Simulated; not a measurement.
# Zr2Se2Ge2, PBE: a self-consistent calculation at fixed positions

Program: an electronic-structure code (development build), plane waves with its own PAW datasets. The cell is a known structure type with other elements put in, then strained and with its atoms displaced. It was generated, and needn't be a real material.

## Input

Lengths are in Å, energies in eV and positions fractional. Keys for the starting density, mixing and convergence are left out.

```yaml
crystal:
  lattice:
    - [3.792962, -0.133463, 0.140163]
    - [-0.133463, 3.648987, -0.069086]
    - [0.309974, -0.152786, 7.781164]
  atoms:
    - { symbol: Zr, position: [0.045093, 0.433024, 0.257795] }
    - { symbol: Zr, position: [0.497815, 0.946928, 0.729237] }
    - { symbol: Se, position: [0.016544, 0.587608, 0.60067] }
    - { symbol: Se, position: [0.508771, 0.011301, 0.361754] }
    - { symbol: Ge, position: [0.959345, 0.9963, 0.044898] }
    - { symbol: Ge, position: [0.620108, 0.477763, 0.982154] }
kpoints:
  mp_grid: { grid: [5, 5, 3], shift: [0.5, 0.5, 0.5] }
magnetization:
  spin_polarized: false
scf:
  occupations: { method: gaussian, width: 0.1673 }
  lower_state_search: "off"
hamiltonian:
  pseudopotentials: { kind: paw }
  xc: pbe
total_charge: 1
basis:
  ecutwfc: 420
```

## Result

- Free energy: -27912.7831 eV per cell, -4652.1305 eV per atom (its zero depends on the PAW datasets)
- Energy extrapolated to zero smearing: -27912.7694 eV per cell
- Valence electrons: 83
- k-points at the start of the run: 38
- Spin: not polarised

Electrons near each atom are the smooth valence density's integral over a sphere (radii in Å: Zr 1.40, Se 1.40, Ge 1.40). The spheres may overlap, only waves up to 11 Å⁻¹ are summed, and the values aren't ionic charges.

| Atom | Electrons |
|---|---|
| Zr 1 | 10.34 |
| Zr 2 | 10.05 |
| Se 3 | 15.25 |
| Se 4 | 15.18 |
| Ge 5 | 13.49 |
| Ge 6 | 13.28 |

Long-wave Fourier components of the smooth valence density, as its integral over the cell times exp(-iG·r), in electrons:

| h k l | d, Å | Re | Im |
|---|---|---|---|
| 0 0 1 | 7.761 | 1.95 | -4.85 |
| 0 0 2 | 3.880 | 6.81 | -4.27 |
| 1 0 0 | 3.777 | 2.32 | 7.40 |
| 0 1 0 | 3.640 | 2.01 | 3.63 |
| 1 0 1 | 3.501 | 0.16 | 9.22 |
| 0 1 -1 | 3.341 | 8.69 | 0.73 |
| 1 0 -1 | 3.301 | 1.48 | 10.9 |
| 0 1 1 | 3.253 | -9.03 | -12.2 |
| 1 0 2 | 2.814 | 4.20 | -15.3 |
| 1 -1 0 | 2.717 | -13.7 | -4.49 |
| 0 1 -2 | 2.702 | -12.2 | -8.48 |
| 1 -1 1 | 2.631 | 33.9 | -2.11 |
| 1 0 -2 | 2.611 | 7.11 | 32.4 |
| 0 1 2 | 2.610 | 1.44 | 10.4 |

This state isn't known to be the ground state.
